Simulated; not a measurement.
# Rh3In3Tm3, r2SCAN: a self-consistent calculation at fixed positions

Program: an electronic-structure code (development build), plane waves with its own PAW datasets. The cell is strained, with displaced atoms. It was generated, and needn't be a real material.

## Input

Lengths are in Å, energies in eV and positions fractional. Keys for the starting density, mixing and convergence are left out.

```yaml
crystal:
  lattice:
    - [3.551105, 6.064835, 0.028574]
    - [-3.632608, 6.111891, 0.023256]
    - [0.002708, 0.015238, 3.75617]
  atoms:
    - { symbol: Rh, position: [0.009036, 0.998542, 0.504387] }
    - { symbol: In, position: [0.754525, 0.256418, 0.012504] }
    - { symbol: In, position: [0.249631, 0.002151, 0.000733] }
    - { symbol: In, position: [0.988407, 0.741986, 0.04555] }
    - { symbol: Tm, position: [0.410668, 0.593124, 0.480247] }
    - { symbol: Tm, position: [0.590699, 0.005451, 0.505662] }
    - { symbol: Tm, position: [0.006969, 0.394762, 0.499801] }
    - { symbol: Rh, position: [0.338027, 0.347202, 0.000651] }
    - { symbol: Rh, position: [0.675633, 0.668958, 0.026733] }
kpoints:
  mp_grid: { grid: [3, 3, 5], shift: [0.0, 0.0, 0.0] }
magnetization:
  spin_polarized: false
scf:
  occupations: { method: fermi_dirac, width: 0.031 }
  lower_state_search: standard
hamiltonian:
  pseudopotentials: { kind: paw }
  xc: r2scan
basis:
  ecutwfc: 500
```

## Result

- Free energy: -74851.7942 eV per cell, -8316.8660 eV per atom (its zero depends on the PAW datasets)
- Energy extrapolated to zero smearing: -74851.7134 eV per cell
- Valence electrons: 159
- k-points at the start of the run: 23
- Spin: not polarised

Electrons near each atom are the smooth valence density's integral over a sphere (radii in Å: Rh 1.40, In 1.40, Tm 1.40). The spheres may overlap, only waves up to 11 Å⁻¹ are summed, and the values aren't ionic charges.

| Atom | Electrons |
|---|---|
| Rh 1 | 16.72 |
| In 2 | 11.86 |
| In 3 | 11.89 |
| In 4 | 11.88 |
| Tm 5 | 21.10 |
| Tm 6 | 21.06 |
| Tm 7 | 21.11 |
| Rh 8 | 16.51 |
| Rh 9 | 16.55 |

Long-wave Fourier components of the smooth valence density, as its integral over the cell times exp(-iG·r), in electrons:

| h k l | d, Å | Re | Im |
|---|---|---|---|
| 0 1 0 | 6.223 | -3.62 | -1.18 |
| 1 0 0 | 6.151 | -2.37 | -0.17 |
| 1 1 0 | 6.088 | -2.87 | -0.93 |
| 0 0 1 | 3.756 | -13.9 | -6.73 |
| 1 -1 0 | 3.592 | 7.48 | 17.7 |
| 1 2 0 | 3.554 | 3.64 | 13.9 |
| 2 1 0 | 3.514 | 4.14 | -21.5 |
| 0 1 1 | 3.220 | -1.64 | 5.28 |
| 1 0 1 | 3.214 | -2.33 | 2.18 |
| 0 1 -1 | 3.212 | -10.4 | -2.07 |
| 1 1 1 | 3.209 | -4.46 | -0.09 |
| 1 0 -1 | 3.198 | -4.41 | 1.93 |
| 1 1 -1 | 3.185 | -4.94 | 2.78 |
| 0 2 0 | 3.111 | 20.0 | 0.49 |

This state isn't known to be the ground state.
